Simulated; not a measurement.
# F6ZrV, PBEsol with spin-orbit coupling: a self-consistent calculation at fixed positions

Program: an electronic-structure code (development build), plane waves with its own PAW datasets. The cell is strained, with displaced atoms. It was generated, and needn't be a real material.

## Input

Lengths are in Å, energies in eV and positions fractional. Keys for the starting density, mixing and convergence are left out.

```yaml
crystal:
  lattice:
    - [0.042691, 4.0044, 3.994391]
    - [3.980501, 0.046056, 3.991026]
    - [4.033816, 4.054351, -0.00726]
  atoms:
    - { symbol: F, position: [0.246893, 0.769254, 0.257539] }
    - { symbol: F, position: [0.240836, 0.764177, 0.755351] }
    - { symbol: F, position: [0.756633, 0.271009, 0.729626] }
    - { symbol: F, position: [0.739998, 0.252347, 0.237015] }
    - { symbol: F, position: [0.236547, 0.239653, 0.776883] }
    - { symbol: F, position: [0.750096, 0.760218, 0.228079] }
    - { symbol: Zr, position: [0.023708, 0.990772, 0.015198] }
    - { symbol: V, position: [0.520301, 0.448779, 0.518731] }
kpoints:
  mp_grid: { grid: [4, 4, 4], shift: [0.5, 0.0, 0.0] }
magnetization:
  noncollinear: true
  spin_orbit: true
scf:
  occupations: { method: fermi_dirac }
hamiltonian:
  pseudopotentials: { kind: paw_fr }
  xc: pbesol
basis:
  ecutwfc: 420
```

## Result

- Free energy: -11824.1958 eV per cell, -1478.0245 eV per atom (its zero depends on the PAW datasets)
- Energy extrapolated to zero smearing: -11824.0257 eV per cell
- Valence electrons: 67
- k-points at the start of the run: 32
- Spin: spinor wavefunctions, with every site's spin moment under 0.01 μB

Electrons near each atom are the smooth valence density's integral over a sphere (radii in Å: F 0.96, Zr 1.40, V 1.40). The spheres may overlap, only waves up to 11 Å⁻¹ are summed, and the values aren't ionic charges.

| Atom | Electrons |
|---|---|
| F 1 | 6.78 |
| F 2 | 6.75 |
| F 3 | 6.76 |
| F 4 | 6.80 |
| F 5 | 6.82 |
| F 6 | 6.72 |
| Zr 7 | 11.11 |
| V 8 | 12.67 |

Long-wave Fourier components of the smooth valence density, as its integral over the cell times exp(-iG·r), in electrons:

| h k l | d, Å | Re | Im |
|---|---|---|---|
| 0 0 1 | 4.657 | -0.41 | 0.37 |
| 1 1 1 | 4.645 | -2.15 | -2.11 |
| 1 0 0 | 4.580 | -1.14 | 0.17 |
| 0 1 0 | 4.575 | -0.27 | -2.72 |
| 1 0 1 | 4.005 | 29.0 | -3.20 |
| 1 1 0 | 3.996 | 29.3 | -0.91 |
| 0 1 1 | 3.985 | 29.2 | 0.81 |
| 1 1 2 | 2.860 | 2.78 | -1.79 |
| 0 1 -1 | 2.830 | 2.47 | 5.10 |
| 2 1 1 | 2.828 | 2.55 | -0.87 |
| 1 0 -1 | 2.825 | 3.02 | -1.91 |
| 1 2 1 | 2.818 | 1.99 | 0.00 |
| 1 -1 0 | 2.792 | 2.03 | -6.59 |
| 1 0 2 | 2.431 | 2.63 | 1.25 |

A later search on this cell and these settings reached a state 172 meV per atom lower, so the state above isn't the ground state.
